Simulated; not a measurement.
# Pd2Sb2Mn2, a composed functional: a self-consistent calculation at fixed positions

Program: an electronic-structure code (development build), plane waves with its own PAW datasets. The cell is strained, with displaced atoms. It was generated, and needn't be a real material.

## Input

Lengths are in Å, energies in eV and positions fractional. Keys for the starting density, mixing and convergence are left out.

```yaml
crystal:
  lattice:
    - [-3.054831, 0.080264, 3.100956]
    - [3.116603, 0.013325, 3.162728]
    - [-0.06694, 6.269785, 0.093589]
  atoms:
    - { symbol: Pd, position: [0.978402, 0.008106, 0.506171] }
    - { symbol: Pd, position: [0.528576, 0.514987, 0.00708] }
    - { symbol: Sb, position: [0.960402, 0.04606, 0.023222] }
    - { symbol: Sb, position: [0.500543, 0.465568, 0.508403] }
    - { symbol: Mn, position: [0.026308, 0.5362, 0.260866] }
    - { symbol: Mn, position: [0.470055, 0.990536, 0.758874] }
kpoints:
  mp_grid: { grid: [4, 4, 3], shift: [0.0, 0.0, 0.5] }
magnetization:
  spin_polarized: false
scf:
  occupations: { method: methfessel_paxton, width: 0.2831 }
  lower_state_search: "off"
hamiltonian:
  pseudopotentials: { kind: paw }
  xc: { exchange: { slater: 0.31, rpbe: 0.69 }, correlation: pbesol }
basis:
  ecutwfc: 420
```

## Result

- Free energy: -34493.0811 eV per cell, -5748.8469 eV per atom (its zero depends on the PAW datasets)
- Energy extrapolated to zero smearing: -34493.0624 eV per cell
- Valence electrons: 96
- k-points at the start of the run: 26
- Spin: not polarised

Electrons near each atom are the smooth valence density's integral over a sphere (radii in Å: Pd 1.40, Sb 1.40, Mn 1.40). The spheres may overlap, only waves up to 11 Å⁻¹ are summed, and the values aren't ionic charges.

| Atom | Electrons |
|---|---|
| Pd 1 | 17.18 |
| Pd 2 | 17.19 |
| Sb 3 | 13.12 |
| Sb 4 | 13.12 |
| Mn 5 | 14.49 |
| Mn 6 | 14.43 |

Long-wave Fourier components of the smooth valence density, as its integral over the cell times exp(-iG·r), in electrons:

| h k l | d, Å | Re | Im |
|---|---|---|---|
| 0 0 1 | 6.267 | -0.29 | -1.28 |
| 0 1 0 | 4.440 | 0.12 | -1.51 |
| 1 0 0 | 4.350 | -0.19 | 2.97 |
| 1 0 1 | 3.636 | -6.92 | -20.5 |
| 0 1 1 | 3.632 | -3.67 | 22.9 |
| 0 1 -1 | 3.613 | -7.05 | -20.7 |
| 1 0 -1 | 3.514 | -8.11 | 26.1 |
| 0 0 2 | 3.133 | 20.6 | -2.95 |
| 1 1 0 | 3.130 | 21.4 | 0.80 |
| 1 -1 0 | 3.085 | 19.0 | 1.82 |
| 1 1 1 | 2.835 | 5.73 | -7.76 |
| 1 -1 1 | 2.792 | 0.52 | 2.36 |
| 1 1 -1 | 2.767 | -5.97 | -5.05 |
| 1 -1 -1 | 2.744 | -2.01 | 3.56 |

This state isn't known to be the ground state.
